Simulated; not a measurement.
# Ni2Cr2O8, PBE +U: a self-consistent calculation at fixed positions

Program: an electronic-structure code (development build), plane waves with its own PAW datasets. The cell matches entry 1008082 of the Crystallography Open Database, at 0.971 times its volume per atom.

## Input

Lengths are in Å, energies in eV and positions fractional. Keys for the starting density, mixing and convergence are left out.

```yaml
crystal:
  lattice:
    - [2.7144916, 4.0786697, 0.0]
    - [2.7144916, -4.0786697, 0.0]
    - [0.0, 0.0, -6.08755194]
  atoms:
    - { symbol: Ni, position: [0.0, 0.0, 0.0], spin: 2.0 }
    - { symbol: Ni, position: [0.0, 0.0, 0.5], spin: -2.0 }
    - { symbol: Cr, position: [0.355, 0.645, 0.75], spin: 3.0 }
    - { symbol: Cr, position: [0.645, 0.355, 0.25], spin: -3.0 }
    - { symbol: O, position: [0.24, 0.76, 0.97], spin: 0.0 }
    - { symbol: O, position: [0.76, 0.24, 0.47], spin: 0.0 }
    - { symbol: O, position: [0.76, 0.24, 0.03], spin: 0.0 }
    - { symbol: O, position: [0.24, 0.76, 0.53], spin: 0.0 }
    - { symbol: O, position: [0.24, 0.28, 0.75], spin: 0.0 }
    - { symbol: O, position: [0.76, 0.72, 0.25], spin: 0.0 }
    - { symbol: O, position: [0.28, 0.24, 0.25], spin: 0.0 }
    - { symbol: O, position: [0.72, 0.76, 0.75], spin: 0.0 }
kpoints:
  mp_grid: { grid: [4, 4, 3], shift: [0.5, 0.5, 0.5] }
magnetization:
  spin_polarized: true
scf:
  occupations: { method: fermi_dirac }
hamiltonian:
  pseudopotentials: { kind: paw }
  xc: pbe
  hubbard:
    projectors: all-electron-ortho-atomic
    sites:
      - { species: Cr, l: d, u_eff: 3.56 }
      - { species: Ni, l: d, u_eff: 4.44 }
basis:
  ecutwfc: 420
```

## Result

- Free energy: -22960.8350 eV per cell, -1913.4029 eV per atom (its zero depends on the PAW datasets)
- Energy extrapolated to zero smearing: -22960.8350 eV per cell
- Valence electrons: 112
- k-points at the start of the run: 16
- Spin: collinear
- Total spin moment of the cell: about 0.0 μB

Electrons near each atom are the smooth valence density's integral over a sphere (radii in Å: Ni 1.38, Cr 1.40, O 0.95). The spheres may overlap, only waves up to 11 Å⁻¹ are summed, and the values aren't ionic charges. The spin moments are the program's own, from other spheres that don't overlap.

| Atom | Electrons | Spin moment, μB |
|---|---|---|
| Ni 1 | 17.67 | 1.62 |
| Ni 2 | 17.67 | -1.62 |
| Cr 3 | 16.85 | 0.00 |
| Cr 4 | 16.85 | 0.00 |
| O 5 | 5.71 | 0.02 |
| O 6 | 5.71 | -0.02 |
| O 7 | 5.71 | 0.02 |
| O 8 | 5.71 | -0.02 |
| O 9 | 5.75 | 0.00 |
| O 10 | 5.75 | 0.00 |
| O 11 | 5.75 | 0.00 |
| O 12 | 5.75 | 0.00 |

Long-wave Fourier components of the smooth valence density, as its integral over the cell times exp(-iG·r), in electrons:

| h k l | d, Å | Re | Im |
|---|---|---|---|
| 0 1 0 | 4.519 | 17.2 | 0.00 |
| 1 0 0 | 4.519 | 17.2 | 0.00 |
| 1 -1 0 | 4.079 | 24.2 | 0.00 |
| 0 1 1 | 3.629 | -19.9 | 0.00 |
| 0 1 -1 | 3.629 | 19.9 | 0.00 |
| 1 0 1 | 3.629 | 19.9 | 0.00 |
| 1 0 -1 | 3.629 | -19.9 | 0.00 |
| 1 -1 1 | 3.388 | -23.3 | 0.00 |
| 1 -1 -1 | 3.388 | 23.3 | 0.00 |
| 0 0 2 | 3.044 | 7.13 | 0.00 |
| 1 1 0 | 2.715 | 42.7 | 0.00 |
| 0 1 2 | 2.525 | 36.4 | 0.00 |
| 0 1 -2 | 2.525 | 36.4 | 0.00 |
| 1 0 2 | 2.525 | 36.4 | 0.00 |

This state isn't known to be the ground state.
